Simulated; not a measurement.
# Rh4Lu4Pb2, a composed functional: a self-consistent calculation at fixed positions

Program: an electronic-structure code (development build), plane waves with its own PAW datasets. The cell is a known structure type with other elements put in, then strained and with its atoms displaced. It was generated, and needn't be a real material.

## Input

Lengths are in Å, energies in eV and positions fractional. Keys for the starting density, mixing and convergence are left out.

```yaml
crystal:
  lattice:
    - [7.768636, -0.012384, 0.001463]
    - [-0.012384, 7.639761, -0.032035]
    - [0.000677, -0.014824, 3.685779]
  atoms:
    - { symbol: Rh, position: [0.356134, 0.876239, 0.982632] }
    - { symbol: Rh, position: [0.115323, 0.366189, 0.011348] }
    - { symbol: Rh, position: [0.6393, 0.153144, 0.994272] }
    - { symbol: Rh, position: [0.871122, 0.62063, 0.992254] }
    - { symbol: Lu, position: [0.169102, 0.657449, 0.497111] }
    - { symbol: Lu, position: [0.339115, 0.167851, 0.51644] }
    - { symbol: Lu, position: [0.856256, 0.310241, 0.500741] }
    - { symbol: Lu, position: [0.650071, 0.828507, 0.523042] }
    - { symbol: Pb, position: [0.016781, 0.976476, 0.022429] }
    - { symbol: Pb, position: [0.496885, 0.509407, 0.976102] }
kpoints:
  mp_grid: { grid: [3, 3, 5], shift: [0.5, 0.5, 0.0] }
magnetization:
  spin_polarized: false
scf:
  occupations: { method: fermi_dirac }
  lower_state_search: "off"
hamiltonian:
  pseudopotentials: { kind: paw }
  xc:
    exchange: { pbe: { weight: 1.0, kappa: 0.916, mu: 0.107 } }
    correlation: pbe
basis:
  ecutwfc: 420
```

## Result

- Free energy: -106992.8153 eV per cell, -10699.2815 eV per atom (its zero depends on the PAW datasets)
- Energy extrapolated to zero smearing: -106992.6928 eV per cell
- Valence electrons: 196
- k-points at the start of the run: 23
- Spin: not polarised

Electrons near each atom are the smooth valence density's integral over a sphere (radii in Å: Rh 1.40, Lu 1.40, Pb 1.40). The spheres may overlap, only waves up to 11 Å⁻¹ are summed, and the values aren't ionic charges.

| Atom | Electrons |
|---|---|
| Rh 1 | 16.29 |
| Rh 2 | 16.30 |
| Rh 3 | 16.20 |
| Rh 4 | 16.19 |
| Lu 5 | 22.91 |
| Lu 6 | 22.88 |
| Lu 7 | 22.98 |
| Lu 8 | 22.83 |
| Pb 9 | 12.08 |
| Pb 10 | 12.07 |

Long-wave Fourier components of the smooth valence density, as its integral over the cell times exp(-iG·r), in electrons:

| h k l | d, Å | Re | Im |
|---|---|---|---|
| 1 0 0 | 7.769 | 2.48 | -3.82 |
| 0 1 0 | 7.639 | -0.72 | -2.13 |
| 1 -1 0 | 5.456 | -30.1 | 3.17 |
| 1 1 0 | 5.438 | -23.6 | -4.37 |
| 2 0 0 | 3.884 | -15.2 | -0.26 |
| 0 2 0 | 3.820 | -29.3 | -2.63 |
| 0 0 1 | 3.686 | -8.40 | 6.10 |
| 2 -1 0 | 3.467 | -29.1 | 2.76 |
| 2 1 0 | 3.458 | 21.5 | -1.55 |
| 1 -2 0 | 3.432 | 16.8 | -10.3 |
| 1 2 0 | 3.424 | -15.3 | -4.46 |
| 1 0 1 | 3.330 | 0.84 | -4.46 |
| 0 1 -1 | 3.330 | -0.26 | -0.02 |
| 1 0 -1 | 3.329 | 3.39 | 8.24 |

This state isn't known to be the ground state.
